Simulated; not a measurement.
# Rh3Ce3Bi3, PBE: a self-consistent calculation at fixed positions

Program: an electronic-structure code (development build), plane waves with its own PAW datasets. The cell is a known structure type with other elements put in, at an estimated volume. It was generated, and needn't be a real material.

## Input

Lengths are in Å, energies in eV and positions fractional. Keys for the starting density, mixing and convergence are left out.

```yaml
crystal:
  lattice:
    - [3.92303603, 6.79489373, 0.0]
    - [-3.92303603, 6.79489373, 0.0]
    - [0.0, 0.0, 4.09332759]
  atoms:
    - { symbol: Rh, position: [0.2487, 0.7513, 0.5] }
    - { symbol: Rh, position: [0.7513, 0.0, 0.5] }
    - { symbol: Rh, position: [0.0, 0.2487, 0.5] }
    - { symbol: Ce, position: [0.5868, 0.4132, 0.0] }
    - { symbol: Ce, position: [0.4132, 0.0, 0.0] }
    - { symbol: Ce, position: [0.0, 0.5868, 0.0] }
    - { symbol: Bi, position: [0.3333, 0.3334, 0.5] }
    - { symbol: Bi, position: [0.6667, 0.6666, 0.5] }
    - { symbol: Bi, position: [0.0, 0.0, 0.0] }
kpoints:
  mp_grid: { grid: [3, 3, 5], shift: [0.0, 0.0, 0.0] }
magnetization:
  spin_polarized: true
scf:
  occupations: { method: fermi_dirac }
hamiltonian:
  pseudopotentials: { kind: paw }
  xc: pbe
basis:
  ecutwfc: 420
```

## Result

- Free energy: -76129.5215 eV per cell, -8458.8357 eV per atom (its zero depends on the PAW datasets)
- Energy extrapolated to zero smearing: -76129.1544 eV per cell
- Valence electrons: 132
- k-points at the start of the run: 12
- Spin: collinear
- Total spin moment of the cell: about 2.1 μB

Electrons near each atom are the smooth valence density's integral over a sphere (radii in Å: Rh 1.40, Ce 1.40, Bi 1.40). The spheres may overlap, only waves up to 11 Å⁻¹ are summed, and the values aren't ionic charges. The spin moments are the program's own, from other spheres that don't overlap.

| Atom | Electrons | Spin moment, μB |
|---|---|---|
| Rh 1 | 16.06 | -0.03 |
| Rh 2 | 16.06 | -0.03 |
| Rh 3 | 16.06 | -0.03 |
| Ce 4 | 9.36 | 0.69 |
| Ce 5 | 9.36 | 0.69 |
| Ce 6 | 9.36 | 0.69 |
| Bi 7 | 13.12 | -0.01 |
| Bi 8 | 13.12 | -0.01 |
| Bi 9 | 13.00 | 0.00 |

Long-wave Fourier components of the smooth valence density, as its integral over the cell times exp(-iG·r), in electrons:

| h k l | d, Å | Re | Im |
|---|---|---|---|
| 0 1 0 | 6.795 | 8.79 | 0.00 |
| 1 0 0 | 6.795 | 8.80 | 0.00 |
| 1 1 0 | 6.795 | 8.80 | 0.00 |
| 0 0 1 | 4.093 | -29.2 | 0.00 |
| 1 -1 0 | 3.923 | 9.27 | 12.9 |
| 1 2 0 | 3.923 | 9.27 | 12.9 |
| 2 1 0 | 3.923 | 9.27 | -12.9 |
| 0 1 1 | 3.506 | 2.05 | 0.00 |
| 0 1 -1 | 3.506 | 2.05 | 0.00 |
| 1 0 1 | 3.506 | 2.04 | 0.00 |
| 1 0 -1 | 3.506 | 2.04 | 0.00 |
| 1 1 1 | 3.506 | 2.04 | 0.00 |
| 1 1 -1 | 3.506 | 2.04 | 0.00 |
| 0 2 0 | 3.397 | -1.31 | 0.00 |

This state isn't known to be the ground state. An open f shell has many self-consistent states, and a run often ends in a higher one.
